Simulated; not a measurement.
# Sr4Cu2O8, PBE with on-site exact exchange: a self-consistent calculation at fixed positions

Program: an electronic-structure code (development build), plane waves with its own PAW datasets. The cell is a known structure type with other elements put in, at an estimated volume. It was generated, and needn't be a real material.

## Input

Lengths are in Å, energies in eV and positions fractional. Keys for the starting density, mixing and convergence are left out.

```yaml
crystal:
  lattice:
    - [1.89553558, 5.68660773, -6.22323216]
    - [3.79107215, 0.0, 0.0]
    - [-1.89553558, 1.89553657, 6.22323216]
  atoms:
    - { symbol: Sr, position: [0.32281, 0.35438, 0.03157] }
    - { symbol: Sr, position: [0.82281, 0.35438, 0.53157] }
    - { symbol: Sr, position: [0.17719, 0.64562, 0.46843] }
    - { symbol: Sr, position: [0.67719, 0.64562, 0.96843] }
    - { symbol: Cu, position: [0.0, 0.0, 0.0] }
    - { symbol: Cu, position: [0.5, 0.0, 0.5] }
    - { symbol: O, position: [0.25, 0.0, 0.25] }
    - { symbol: O, position: [0.75, 0.0, 0.75] }
    - { symbol: O, position: [0.0, 0.5, 0.0] }
    - { symbol: O, position: [0.5, 0.5, 0.5] }
    - { symbol: O, position: [0.42111, 0.15778, 0.73667] }
    - { symbol: O, position: [0.92111, 0.15778, 0.23667] }
    - { symbol: O, position: [0.07889, 0.84222, 0.76333] }
    - { symbol: O, position: [0.57889, 0.84222, 0.26333] }
kpoints:
  mp_grid: { grid: [3, 5, 3], shift: [0.5, 0.0, 0.5] }
magnetization:
  spin_polarized: true
scf:
  occupations: { method: fermi_dirac }
hamiltonian:
  pseudopotentials: { kind: paw }
  xc: pbe
  hubbard:
    projectors: all-electron-ortho-atomic
    sites: [{ species: Cu, l: d, exx: { coeff: 0.2 } }]
basis:
  ecutwfc: 420
```

## Result

- Free energy: -31952.2365 eV per cell, -2282.3026 eV per atom (its zero depends on the PAW datasets)
- Energy extrapolated to zero smearing: -31952.1446 eV per cell
- Valence electrons: 126
- k-points at the start of the run: 23
- Spin: collinear, with every site's spin moment under 0.01 μB

Electrons near each atom are the smooth valence density's integral over a sphere (radii in Å: Sr 1.40, Cu 1.40, O 0.95). The spheres may overlap, only waves up to 11 Å⁻¹ are summed, and the values aren't ionic charges.

| Atom | Electrons |
|---|---|
| Sr 1 | 8.14 |
| Sr 2 | 8.14 |
| Sr 3 | 8.14 |
| Sr 4 | 8.14 |
| Cu 5 | 19.80 |
| Cu 6 | 19.80 |
| O 7 | 5.66 |
| O 8 | 5.66 |
| O 9 | 5.66 |
| O 10 | 5.66 |
| O 11 | 5.60 |
| O 12 | 5.60 |
| O 13 | 5.60 |
| O 14 | 5.60 |

Long-wave Fourier components of the smooth valence density, as its integral over the cell times exp(-iG·r), in electrons:

| h k l | d, Å | Re | Im |
|---|---|---|---|
| 1 0 -1 | 6.223 | 40.5 | 0.00 |
| 1 0 1 | 3.627 | 27.8 | 0.00 |
| 0 1 0 | 3.627 | 27.8 | 0.00 |
| 1 1 -1 | 3.627 | 27.8 | 0.00 |
| 2 0 0 | 3.627 | 27.8 | 0.00 |
| 2 0 -2 | 3.112 | 17.7 | 0.00 |
| 0 0 2 | 2.799 | 26.4 | 0.00 |
| 1 -1 -1 | 2.799 | 26.4 | 0.00 |
| 2 1 -2 | 2.799 | 26.4 | 0.00 |
| 3 0 -1 | 2.799 | 26.4 | 0.00 |
| 1 -1 1 | 2.681 | 43.3 | 0.00 |
| 2 1 0 | 2.681 | 43.3 | 0.00 |
| 0 1 -2 | 2.462 | 0.59 | 0.00 |
| 1 1 1 | 2.462 | 0.59 | 0.00 |

This state isn't known to be the ground state.
